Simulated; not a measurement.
# Hf2Br2F8, r2SCAN: a self-consistent calculation at fixed positions

Program: an electronic-structure code (development build), plane waves with its own PAW datasets. The cell is a known structure type with other elements put in, then strained and with its atoms displaced. It was generated, and needn't be a real material.

## Input

Lengths are in Å, energies in eV and positions fractional. Keys for the starting density, mixing and convergence are left out.

```yaml
crystal:
  lattice:
    - [-0.005005, 6.23347, -0.018255]
    - [5.052348, -0.00406, -0.010016]
    - [2.534817, 3.131184, -5.647935]
  atoms:
    - { symbol: Hf, position: [0.203302, 0.208837, 0.565713] }
    - { symbol: Hf, position: [0.769315, 0.776898, 0.440713] }
    - { symbol: Br, position: [0.494856, 0.990999, 0.000732] }
    - { symbol: Br, position: [0.990727, 0.494588, 0.01101] }
    - { symbol: F, position: [0.341548, 0.828966, 0.315163] }
    - { symbol: F, position: [0.655876, 0.162238, 0.69016] }
    - { symbol: F, position: [0.319801, 0.610208, 0.756519] }
    - { symbol: F, position: [0.911936, 0.597619, 0.784194] }
    - { symbol: F, position: [0.680409, 0.380931, 0.236586] }
    - { symbol: F, position: [0.074802, 0.383299, 0.209482] }
    - { symbol: F, position: [0.769026, 0.006121, 0.993678] }
    - { symbol: F, position: [0.2252, 0.002683, 0.007088] }
kpoints:
  mp_grid: { grid: [4, 4, 3], shift: [0.5, 0.0, 0.0] }
magnetization:
  spin_polarized: false
scf:
  occupations: { method: fermi_dirac }
  lower_state_search: "off"
hamiltonian:
  pseudopotentials: { kind: paw }
  xc: r2scan
basis:
  ecutwfc: 500
```

## Result

- Free energy: -43507.6263 eV per cell, -3625.6355 eV per atom (its zero depends on the PAW datasets)
- Energy extrapolated to zero smearing: -43507.4804 eV per cell
- Valence electrons: 122
- k-points at the start of the run: 24
- Spin: not polarised

Electrons near each atom are the smooth valence density's integral over a sphere (radii in Å: Hf 1.40, Br 1.40, F 0.96). The spheres may overlap, only waves up to 11 Å⁻¹ are summed, and the values aren't ionic charges.

| Atom | Electrons |
|---|---|
| Hf 1 | 23.52 |
| Hf 2 | 23.53 |
| Br 3 | 8.68 |
| Br 4 | 8.46 |
| F 5 | 6.79 |
| F 6 | 6.80 |
| F 7 | 6.75 |
| F 8 | 6.82 |
| F 9 | 6.79 |
| F 10 | 6.93 |
| F 11 | 6.87 |
| F 12 | 6.89 |

Long-wave Fourier components of the smooth valence density, as its integral over the cell times exp(-iG·r), in electrons:

| h k l | d, Å | Re | Im |
|---|---|---|---|
| 0 0 1 | 5.634 | -19.6 | 0.65 |
| 1 0 1 | 5.468 | 9.97 | 0.48 |
| 1 0 0 | 5.441 | 9.59 | 1.36 |
| 0 1 1 | 4.617 | 8.86 | -1.00 |
| 0 1 0 | 4.603 | 8.48 | -0.49 |
| 1 -1 0 | 3.928 | 13.7 | 2.09 |
| 1 1 1 | 3.922 | 12.4 | 2.98 |
| 1 1 2 | 3.229 | -37.0 | -2.66 |
| 1 0 2 | 3.225 | -13.2 | -2.00 |
| 1 -1 1 | 3.223 | -35.1 | -0.59 |
| 1 -1 -1 | 3.221 | -34.1 | -2.28 |
| 1 0 -1 | 3.209 | -10.2 | -1.23 |
| 1 1 0 | 3.209 | -32.4 | -5.43 |
| 2 0 1 | 3.117 | 23.9 | 4.26 |

This state isn't known to be the ground state.
